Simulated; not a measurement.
# H2Sr, r2SCAN: a self-consistent calculation at fixed positions

Program: an electronic-structure code (development build), plane waves with its own PAW datasets. The cell is a known structure type with other elements put in, at an estimated volume. It was generated, and needn't be a real material.

## Input

Lengths are in Å, energies in eV and positions fractional. Keys for the starting density, mixing and convergence are left out.

```yaml
crystal:
  lattice:
    - [0.0, 2.887313, 2.887313]
    - [2.887313, 0.0, 2.887313]
    - [2.887313, 2.887313, 0.0]
  atoms:
    - { symbol: H, position: [0.25, 0.25, 0.25] }
    - { symbol: H, position: [0.75, 0.75, 0.75] }
    - { symbol: Sr, position: [0.0, 0.0, 0.0] }
kpoints:
  mp_grid: { grid: [5, 5, 5], shift: [0.0, 0.0, 0.0] }
magnetization:
  spin_polarized: false
scf:
  occupations: { method: fermi_dirac, width: 0.0804 }
  lower_state_search: "off"
hamiltonian:
  pseudopotentials: { kind: paw }
  xc: r2scan
basis:
  ecutwfc: 500
```

## Result

- Free energy: -3588.9002 eV per cell, -1196.3001 eV per atom (its zero depends on the PAW datasets)
- Energy extrapolated to zero smearing: -3588.9002 eV per cell
- Valence electrons: 12
- k-points at the start of the run: 10
- Spin: not polarised

Electrons near each atom are the smooth valence density's integral over a sphere (radii in Å: H 0.66, Sr 1.40). The spheres may overlap, only waves up to 11 Å⁻¹ are summed, and the values aren't ionic charges.

| Atom | Electrons |
|---|---|
| H 1 | 0.67 |
| H 2 | 0.67 |
| Sr 3 | 8.02 |

Long-wave Fourier components of the smooth valence density, as the integral over the cell of the density times exp(-iG·r), in electrons:

| h k l | d, Å | Re | Im |
|---|---|---|---|
| 0 1 0 | 3.334 | 5.26 | 0.00 |
| 1 0 0 | 3.334 | 5.26 | 0.00 |
| 0 0 1 | 3.334 | 5.26 | 0.00 |
| 1 1 1 | 3.334 | 5.26 | 0.00 |
| 0 1 1 | 2.887 | 2.77 | 0.00 |
| 1 0 1 | 2.887 | 2.77 | 0.00 |
| 1 1 0 | 2.887 | 2.77 | 0.00 |
| 1 -1 0 | 2.042 | 3.50 | 0.00 |
| 0 1 -1 | 2.042 | 3.50 | 0.00 |
| 1 0 -1 | 2.042 | 3.50 | 0.00 |
| 1 1 2 | 2.042 | 3.50 | 0.00 |
| 1 2 1 | 2.042 | 3.50 | 0.00 |
| 2 1 1 | 2.042 | 3.50 | 0.00 |
| 1 -1 1 | 1.741 | 1.53 | 0.00 |

This state isn't known to be the ground state.
